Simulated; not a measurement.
# In2Li2Sb2, PBE: a self-consistent calculation at fixed positions

Program: an electronic-structure code (development build), plane waves with its own PAW datasets. The cell is a known structure type with other elements put in, then strained and with its atoms displaced. It was generated, and needn't be a real material.

## Input

Lengths are in Å, energies in eV and positions fractional. Keys for the starting density, mixing and convergence are left out.

```yaml
crystal:
  lattice:
    - [4.628464, 0.019889, -0.054424]
    - [-2.297008, 4.074396, 0.049614]
    - [-0.088292, 0.041965, 7.552492]
  atoms:
    - { symbol: In, position: [0.377004, 0.687887, 0.980925] }
    - { symbol: In, position: [0.624735, 0.283774, 0.514386] }
    - { symbol: Li, position: [0.020449, 0.041099, 0.188665] }
    - { symbol: Li, position: [0.040792, 0.004586, 0.650843] }
    - { symbol: Sb, position: [0.352258, 0.699986, 0.393125] }
    - { symbol: Sb, position: [0.705092, 0.301615, 0.922717] }
kpoints:
  mp_grid: { grid: [5, 5, 3], shift: [0.5, 0.5, 0.5] }
magnetization:
  spin_polarized: false
scf:
  occupations: { method: cold, width: 0.0774 }
  lower_state_search: "off"
hamiltonian:
  pseudopotentials: { kind: paw }
  xc: pbe
basis:
  ecutwfc: 420
```

## Result

- Free energy: -24573.5993 eV per cell, -4095.5999 eV per atom (its zero depends on the PAW datasets)
- Energy extrapolated to zero smearing: -24573.5984 eV per cell
- Valence electrons: 62
- k-points at the start of the run: 38
- Spin: not polarised

Electrons near each atom are the smooth valence density's integral over a sphere (radii in Å: In 1.40, Li 1.40, Sb 1.40). The spheres may overlap, only waves up to 11 Å⁻¹ are summed, and the values aren't ionic charges.

| Atom | Electrons |
|---|---|
| In 1 | 11.63 |
| In 2 | 11.61 |
| Li 3 | 2.51 |
| Li 4 | 2.54 |
| Sb 5 | 13.21 |
| Sb 6 | 13.25 |

Long-wave Fourier components of the smooth valence density, as its integral over the cell times exp(-iG·r), in electrons:

| h k l | d, Å | Re | Im |
|---|---|---|---|
| 0 0 1 | 7.551 | 0.77 | 0.03 |
| 0 1 0 | 4.084 | -8.29 | -1.07 |
| 1 0 0 | 4.041 | -18.8 | 1.02 |
| 1 -1 0 | 4.011 | -19.7 | 3.31 |
| 0 0 2 | 3.775 | 23.8 | 16.0 |
| 0 1 1 | 3.609 | 7.63 | -0.12 |
| 1 0 -1 | 3.586 | 11.1 | 2.23 |
| 1 -1 -1 | 3.581 | -9.91 | 5.33 |
| 0 1 -1 | 3.575 | -12.2 | 0.46 |
| 1 0 1 | 3.541 | -7.37 | 3.96 |
| 1 -1 1 | 3.505 | 6.37 | 2.62 |
| 0 1 2 | 2.788 | -12.2 | -10.6 |
| 1 -1 -2 | 2.785 | -7.43 | 12.4 |
| 1 0 -2 | 2.780 | -15.3 | 13.2 |

This state isn't known to be the ground state.
